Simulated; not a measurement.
# Zr2Se2Si2, r2SCAN: a self-consistent calculation at fixed positions

Program: an electronic-structure code (development build), plane waves with its own PAW datasets. The cell is a known structure type with other elements put in, then strained and with its atoms displaced. It was generated, and needn't be a real material.

## Input

Lengths are in Å, energies in eV and positions fractional. Keys for the starting density, mixing and convergence are left out.

```yaml
crystal:
  lattice:
    - [3.748731, -0.023542, -0.005638]
    - [-0.023542, 3.671926, 0.017546]
    - [-0.01266, 0.039399, 7.952461]
  atoms:
    - { symbol: Zr, position: [0.026392, 0.451737, 0.244156] }
    - { symbol: Zr, position: [0.461333, 0.994486, 0.726973] }
    - { symbol: Se, position: [0.966613, 0.564564, 0.62151] }
    - { symbol: Se, position: [0.524349, 0.073321, 0.384668] }
    - { symbol: Si, position: [0.985221, 0.042001, 0.994132] }
    - { symbol: Si, position: [0.532197, 0.434877, 0.994534] }
kpoints:
  mp_grid: { grid: [5, 5, 3], shift: [0.0, 0.0, 0.5] }
magnetization:
  spin_polarized: false
scf:
  occupations: { method: fermi_dirac }
  lower_state_search: "off"
hamiltonian:
  pseudopotentials: { kind: paw }
  xc: r2scan
basis:
  ecutwfc: 500
```

## Result

- Free energy: -20629.9920 eV per cell, -3438.3320 eV per atom (its zero depends on the PAW datasets)
- Energy extrapolated to zero smearing: -20629.9769 eV per cell
- Valence electrons: 64
- k-points at the start of the run: 38
- Spin: not polarised

Electrons near each atom are the smooth valence density's integral over a sphere (radii in Å: Zr 1.40, Se 1.40, Si 1.40). The spheres may overlap, only waves up to 11 Å⁻¹ are summed, and the values aren't ionic charges.

| Atom | Electrons |
|---|---|
| Zr 1 | 10.19 |
| Zr 2 | 10.14 |
| Se 3 | 15.32 |
| Se 4 | 15.32 |
| Si 5 | 3.70 |
| Si 6 | 3.66 |

Long-wave Fourier components of the smooth valence density, as the integral over the cell of the density times exp(-iG·r), in electrons:

| h k l | d, Å | Re | Im |
|---|---|---|---|
| 0 0 1 | 7.952 | -16.5 | 0.56 |
| 0 0 2 | 3.976 | -9.10 | -2.58 |
| 1 0 0 | 3.748 | 0.03 | 1.98 |
| 0 1 0 | 3.672 | 0.14 | -3.74 |
| 1 0 -1 | 3.395 | 1.64 | -5.03 |
| 1 0 1 | 3.387 | 1.60 | 0.08 |
| 0 1 1 | 3.346 | -10.1 | -2.03 |
| 0 1 -1 | 3.321 | 7.65 | 0.94 |
| 1 0 -2 | 2.732 | -1.19 | 21.7 |
| 1 0 2 | 2.723 | -0.87 | -16.5 |
| 0 1 2 | 2.711 | 9.23 | 17.8 |
| 0 1 -2 | 2.684 | -7.82 | -16.8 |
| 0 0 3 | 2.651 | 15.0 | -0.22 |
| 1 -1 0 | 2.640 | -25.8 | -7.69 |

This state isn't known to be the ground state.
